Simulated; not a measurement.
# Si2Co3Pd, PBE: a self-consistent calculation at fixed positions

Program: an electronic-structure code (development build), plane waves with its own PAW datasets. The cell is a crystal's, with a point defect. It was generated, and needn't be a real material.

## Input

Lengths are in Å, energies in eV and positions fractional. Keys for the starting density, mixing and convergence are left out.

```yaml
crystal:
  lattice:
    - [2.650396, 4.515587, -0.074846]
    - [-2.582692, 4.476499, -0.035888]
    - [-0.023471, -0.038517, 3.177405]
  atoms:
    - { symbol: Si, position: [0.357162, 0.308267, 0.981379] }
    - { symbol: Co, position: [0.636254, 0.672215, 0.952804] }
    - { symbol: Co, position: [0.449827, 0.514493, 0.534787] }
    - { symbol: Co, position: [0.484067, 0.009795, 0.490971] }
    - { symbol: Si, position: [0.981818, 0.514028, 0.467504] }
    - { symbol: Pd, position: [0.97852, 0.022491, 0.050048] }
kpoints:
  mp_grid: { grid: [4, 4, 6], shift: [0.5, 0.5, 0.5] }
magnetization:
  spin_polarized: false
scf:
  occupations: { method: fermi_dirac }
  lower_state_search: "off"
hamiltonian:
  pseudopotentials: { kind: paw }
  xc: pbe
basis:
  ecutwfc: 420
```

## Result

- Free energy: -23620.4967 eV per cell, -3936.7495 eV per atom (its zero depends on the PAW datasets)
- Energy extrapolated to zero smearing: -23620.3699 eV per cell
- Valence electrons: 77
- k-points at the start of the run: 48
- Spin: not polarised

Electrons near each atom are the smooth valence density's integral over a sphere (radii in Å: Si 1.40, Co 1.39, Pd 1.40). The spheres may overlap, only waves up to 11 Å⁻¹ are summed, and the values aren't ionic charges.

| Atom | Electrons |
|---|---|
| Si 1 | 4.86 |
| Co 2 | 17.67 |
| Co 3 | 17.65 |
| Co 4 | 17.57 |
| Si 5 | 3.85 |
| Pd 6 | 17.07 |

Long-wave Fourier components of the smooth valence density, as its integral over the cell times exp(-iG·r), in electrons:

| h k l | d, Å | Re | Im |
|---|---|---|---|
| 1 0 0 | 4.551 | -23.0 | 5.52 |
| 1 1 0 | 4.495 | 5.64 | -9.17 |
| 0 1 0 | 4.493 | 4.62 | 9.39 |
| 0 0 1 | 3.176 | -1.64 | 2.06 |
| 1 0 -1 | 2.636 | 25.3 | 21.4 |
| 1 1 -1 | 2.624 | 4.15 | -10.8 |
| 2 1 0 | 2.617 | 22.9 | 0.56 |
| 1 -1 0 | 2.616 | 20.6 | 7.69 |
| 0 1 1 | 2.594 | 0.85 | -0.33 |
| 0 1 -1 | 2.593 | 8.10 | 15.3 |
| 1 2 0 | 2.584 | -0.18 | -1.35 |
| 1 0 1 | 2.575 | 22.3 | 6.52 |
| 1 1 1 | 2.565 | 8.89 | -13.1 |
| 2 0 0 | 2.276 | 26.1 | 0.72 |

This state isn't known to be the ground state.
